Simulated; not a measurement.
# Cu4O8H8, PBE: a self-consistent calculation at fixed positions

Program: an electronic-structure code (development build), plane waves with its own PAW datasets. The cell is a slab in vacuum. It was generated, and needn't be a real material.

## Input

Lengths are in Å, energies in eV and positions fractional. Keys for the starting density, mixing and convergence are left out.

```yaml
crystal:
  lattice:
    - [5.442408, 0.0, 0.0]
    - [-0.781352, -5.819987, 0.0]
    - [0.0, 0.0, 17.190188]
  atoms:
    - { symbol: Cu, position: [0.611988, 0.315953, 0.03351], spin: 1.0 }
    - { symbol: Cu, position: [0.47944, 0.548208, 0.176651], spin: 1.0 }
    - { symbol: Cu, position: [0.35151, 0.77267, 0.016269], spin: 1.0 }
    - { symbol: Cu, position: [0.225104, 0.016714, 0.156092], spin: 1.0 }
    - { symbol: O, position: [0.772862, 0.458933, 0.122931] }
    - { symbol: O, position: [0.642745, 0.697874, 0.263555] }
    - { symbol: O, position: [0.060765, 0.871944, 0.067649] }
    - { symbol: O, position: [0.932608, 0.109178, 0.208443] }
    - { symbol: O, position: [0.31362, 0.36725, 0.096074] }
    - { symbol: O, position: [0.189984, 0.600199, 0.23732] }
    - { symbol: O, position: [0.503196, 0.880052, 0.109008] }
    - { symbol: O, position: [0.368746, 0.118448, 0.249526] }
    - { symbol: H, position: [0.894348, 0.600669, 0.108625] }
    - { symbol: H, position: [0.763417, 0.831578, 0.250339] }
    - { symbol: H, position: [0.984167, 0.98431, 0.036659] }
    - { symbol: H, position: [0.849742, 0.216248, 0.178979] }
    - { symbol: H, position: [0.1236, 0.337579, 0.081382] }
    - { symbol: H, position: [0.00077, 0.565792, 0.223584] }
    - { symbol: H, position: [0.692769, 0.903898, 0.124578] }
    - { symbol: H, position: [0.564646, 0.138862, 0.266514] }
kpoints:
  mp_grid: { grid: [4, 3, 1], shift: [0.0, 0.5, 0.0] }
magnetization:
  spin_polarized: true
scf:
  occupations: { method: cold, width: 0.0727 }
hamiltonian:
  pseudopotentials: { kind: paw }
  xc: pbe
basis:
  ecutwfc: 420
```

## Result

- Free energy: -31154.0938 eV per cell, -1557.7047 eV per atom (its zero depends on the PAW datasets)
- Energy extrapolated to zero smearing: -31154.0896 eV per cell
- Valence electrons: 132
- k-points at the start of the run: 7
- Spin: collinear
- Total spin moment of the cell: about 0.9 μB

Electrons near each atom are the smooth valence density's integral over a sphere (radii in Å: Cu 1.40, O 0.95, H 0.66). The spheres may overlap, only waves up to 11 Å⁻¹ are summed, and the values aren't ionic charges. The spin moments are the program's own, from other spheres that don't overlap.

| Atom | Electrons | Spin moment, μB |
|---|---|---|
| Cu 1 | 18.48 | 0.00 |
| Cu 2 | 19.11 | 0.03 |
| Cu 3 | 18.60 | -0.01 |
| Cu 4 | 19.16 | 0.25 |
| O 5 | 5.80 | 0.00 |
| O 6 | 5.69 | -0.02 |
| O 7 | 5.84 | 0.01 |
| O 8 | 5.75 | 0.01 |
| O 9 | 5.76 | 0.01 |
| O 10 | 5.59 | 0.11 |
| O 11 | 5.77 | 0.01 |
| O 12 | 5.58 | 0.15 |
| H 13 | 0.93 | 0.00 |
| H 14 | 1.03 | 0.00 |
| H 15 | 1.02 | 0.00 |
| H 16 | 1.08 | 0.00 |
| H 17 | 0.85 | 0.00 |
| H 18 | 0.86 | 0.00 |
| H 19 | 0.84 | 0.00 |
| H 20 | 0.77 | 0.00 |

Long-wave Fourier components of the smooth valence density, as its integral over the cell times exp(-iG·r), in electrons:

| h k l | d, Å | Re | Im |
|---|---|---|---|
| 0 0 1 | 17.190 | 80.1 | -81.6 |
| 0 0 2 | 8.595 | -0.45 | -70.4 |
| 0 1 0 | 5.820 | -2.23 | 8.23 |
| 0 0 3 | 5.730 | -14.4 | -15.4 |
| 0 1 1 | 5.513 | 2.43 | 4.95 |
| 0 1 -1 | 5.513 | -4.84 | 2.79 |
| 1 0 0 | 5.394 | -37.3 | -23.7 |
| 1 0 1 | 5.147 | -41.6 | 3.15 |
| 1 0 -1 | 5.147 | -10.6 | -32.4 |
| 0 1 2 | 4.819 | -1.53 | 0.12 |
| 0 1 -2 | 4.819 | 1.05 | 0.22 |
| 1 0 2 | 4.569 | -24.7 | 18.4 |
| 1 0 -2 | 4.569 | 5.46 | -12.8 |
| 0 0 4 | 4.298 | 13.7 | 0.96 |

This state isn't known to be the ground state.
